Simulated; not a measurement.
# Zn26Fe2, a composed functional: a self-consistent calculation at fixed positions

Program: an electronic-structure code (development build), plane waves with its own PAW datasets. The cell is a crystal's, with a point defect. It was generated, and needn't be a real material.

## Input

Lengths are in Å, energies in eV and positions fractional. Keys for the starting density, mixing and convergence are left out.

```yaml
crystal:
  lattice:
    - [3.652293, 3.804995, 4.166135]
    - [6.593474, -3.647119, -0.021765]
    - [-0.485791, 3.728572, -8.336252]
  atoms:
    - { symbol: Zn, position: [0.010736, 0.036722, 0.018188] }
    - { symbol: Zn, position: [0.016133, 0.482086, 0.512025] }
    - { symbol: Fe, position: [0.949569, 0.258116, 0.226766] }
    - { symbol: Zn, position: [0.015306, 0.76791, 0.775104] }
    - { symbol: Zn, position: [0.572494, 0.771446, 0.111488] }
    - { symbol: Zn, position: [0.656058, 0.277022, 0.69546] }
    - { symbol: Zn, position: [0.417939, 0.709892, 0.359473] }
    - { symbol: Zn, position: [0.386792, 0.254006, 0.822965] }
    - { symbol: Zn, position: [0.243477, 0.297024, 0.102553] }
    - { symbol: Zn, position: [0.204702, 0.798616, 0.569679] }
    - { symbol: Zn, position: [0.78289, 0.156612, 0.433629] }
    - { symbol: Zn, position: [0.727331, 0.695175, 0.869876] }
    - { symbol: Zn, position: [0.399895, 0.072472, 0.329226] }
    - { symbol: Fe, position: [0.314695, 0.563435, 0.73861] }
    - { symbol: Zn, position: [0.276164, 0.621073, 0.06334] }
    - { symbol: Zn, position: [0.249281, 0.182315, 0.501895] }
    - { symbol: Zn, position: [0.672713, 0.415428, 0.266268] }
    - { symbol: Zn, position: [0.619417, 0.947697, 0.709362] }
    - { symbol: Zn, position: [0.809716, 0.816207, 0.455054] }
    - { symbol: Zn, position: [0.733322, 0.380326, 0.012863] }
    - { symbol: Zn, position: [0.339295, 0.475058, 0.395301] }
    - { symbol: Zn, position: [0.347626, 0.93054, 0.939595] }
    - { symbol: Zn, position: [0.99316, 0.947525, 0.267519] }
    - { symbol: Zn, position: [0.998154, 0.418798, 0.779923] }
    - { symbol: Zn, position: [0.702924, 0.03618, 0.07255] }
    - { symbol: Zn, position: [0.65219, 0.567845, 0.623463] }
    - { symbol: Zn, position: [0.983802, 0.584865, 0.213104] }
    - { symbol: Zn, position: [0.034306, 0.033037, 0.748434] }
kpoints:
  mp_grid: { grid: [3, 3, 2], shift: [0.5, 0.0, 0.0] }
magnetization:
  spin_polarized: false
scf:
  occupations: { method: fermi_dirac }
  lower_state_search: "off"
hamiltonian:
  pseudopotentials: { kind: paw }
  xc: { exchange: r2scan, correlation: pbe }
basis:
  ecutwfc: 500
```

## Result

- Free energy: -95412.8126 eV per cell, -3407.6004 eV per atom (its zero depends on the PAW datasets)
- Energy extrapolated to zero smearing: -95412.6462 eV per cell
- Valence electrons: 344
- k-points at the start of the run: 10
- Spin: not polarised

Electrons near each atom are the smooth valence density's integral over a sphere (radii in Å: Zn 1.40, Fe 1.40). The spheres may overlap, only waves up to 11 Å⁻¹ are summed, and the values aren't ionic charges.

| Atom | Electrons |
|---|---|
| Zn 1 | 11.65 |
| Zn 2 | 11.51 |
| Fe 3 | 16.28 |
| Zn 4 | 11.79 |
| Zn 5 | 11.56 |
| Zn 6 | 11.42 |
| Zn 7 | 11.61 |
| Zn 8 | 11.34 |
| Zn 9 | 11.23 |
| Zn 10 | 11.37 |
| Zn 11 | 11.27 |
| Zn 12 | 11.52 |
| Zn 13 | 11.40 |
| Fe 14 | 15.62 |
| Zn 15 | 11.26 |
| Zn 16 | 11.49 |
| Zn 17 | 11.66 |
| Zn 18 | 11.23 |
| Zn 19 | 11.28 |
| Zn 20 | 11.50 |
| Zn 21 | 11.63 |
| Zn 22 | 11.64 |
| Zn 23 | 11.53 |
| Zn 24 | 11.37 |
| Zn 25 | 11.67 |
| Zn 26 | 11.63 |
| Zn 27 | 11.36 |
| Zn 28 | 11.63 |

Long-wave Fourier components of the smooth valence density, as its integral over the cell times exp(-iG·r), in electrons:

| h k l | d, Å | Re | Im |
|---|---|---|---|
| 0 0 1 | 8.374 | -1.14 | -0.89 |
| 0 1 0 | 7.256 | -8.79 | -1.30 |
| 1 0 0 | 6.214 | 12.3 | 0.21 |
| 0 1 -1 | 6.067 | 27.5 | 1.94 |
| 1 0 -1 | 6.038 | -7.18 | 12.5 |
| 1 1 -1 | 5.357 | 17.2 | -8.18 |
| 0 1 1 | 5.042 | -5.27 | -6.26 |
| 1 1 0 | 5.039 | 13.5 | -1.63 |
| 1 -1 0 | 4.455 | 1.18 | 16.7 |
| 1 0 1 | 4.348 | 5.40 | -1.28 |
| 0 0 2 | 4.187 | -25.4 | -3.16 |
| 1 0 -2 | 4.171 | -23.6 | 0.76 |
| 1 -1 -1 | 4.152 | -19.5 | 1.84 |
| 1 1 -2 | 4.124 | -6.21 | 0.96 |

This state isn't known to be the ground state.
